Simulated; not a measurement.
# Na2Sc2O4, a composed functional: a self-consistent calculation at fixed positions

Program: an electronic-structure code (development build), plane waves with its own PAW datasets. The cell is a known structure type with other elements put in, at an estimated volume, with no exact symmetry. It was generated, and needn't be a real material.

## Input

Lengths are in Å, energies in eV and positions fractional. Keys for the starting density, mixing and convergence are left out.

```yaml
crystal:
  lattice:
    - [4.59825225, 2.70696731, -0.16629803]
    - [-1.58093912, 2.79043138, -0.0398173]
    - [-0.08423546, -1.98767556, 5.53335805]
  atoms:
    - { symbol: Na, position: [0.243599, 0.735638, 0.482769] }
    - { symbol: Na, position: [0.72071, 0.372147, 0.480586] }
    - { symbol: Sc, position: [0.994069, 0.037864, 0.971702] }
    - { symbol: Sc, position: [0.491359, 0.524743, 0.072413] }
    - { symbol: O, position: [0.092023, 0.35156, 0.770563] }
    - { symbol: O, position: [0.661095, 0.825402, 0.79103] }
    - { symbol: O, position: [0.361892, 0.095149, 0.228062] }
    - { symbol: O, position: [0.844341, 0.679597, 0.192388] }
kpoints:
  mp_grid: { grid: [4, 6, 4], shift: [0.0, 0.0, 0.5] }
magnetization:
  spin_polarized: false
scf:
  occupations: { method: fermi_dirac }
  lower_state_search: "off"
hamiltonian:
  pseudopotentials: { kind: paw }
  xc: { exchange: { rpbe: 0.74, slater: 0.26 }, correlation: lda }
basis:
  ecutwfc: 420
```

## Result

- Free energy: -9566.0820 eV per cell, -1195.7602 eV per atom (its zero depends on the PAW datasets)
- Energy extrapolated to zero smearing: -9566.0820 eV per cell
- Valence electrons: 64
- k-points at the start of the run: 48
- Spin: not polarised

Electrons near each atom are the smooth valence density's integral over a sphere (radii in Å: Na 1.40, Sc 1.40, O 0.95). The spheres may overlap, only waves up to 11 Å⁻¹ are summed, and the values aren't ionic charges.

| Atom | Electrons |
|---|---|
| Na 1 | 8.46 |
| Na 2 | 8.74 |
| Sc 3 | 10.41 |
| Sc 4 | 10.26 |
| O 5 | 5.73 |
| O 6 | 5.73 |
| O 7 | 5.82 |
| O 8 | 5.77 |

Long-wave Fourier components of the smooth valence density, as the integral over the cell of the density times exp(-iG·r), in electrons:

| h k l | d, Å | Re | Im |
|---|---|---|---|
| 0 0 1 | 5.477 | 5.90 | -3.83 |
| 1 0 0 | 5.209 | 0.15 | 1.88 |
| 1 0 -1 | 4.268 | 3.75 | -5.50 |
| 1 0 1 | 3.421 | 0.60 | 8.26 |
| 0 1 -1 | 3.097 | 3.82 | -2.66 |
| 0 1 0 | 3.057 | -4.14 | 3.31 |
| 1 1 -1 | 2.751 | -5.39 | 3.70 |
| 0 0 2 | 2.738 | 6.27 | -0.50 |
| 1 -1 0 | 2.696 | 4.85 | -2.11 |
| 1 0 -2 | 2.676 | 0.65 | -5.94 |
| 2 0 0 | 2.605 | -3.41 | -1.31 |
| 1 -1 1 | 2.581 | 5.95 | 6.84 |
| 1 1 0 | 2.581 | 6.39 | -6.55 |
| 2 0 -1 | 2.580 | 6.73 | 2.19 |

This state isn't known to be the ground state.
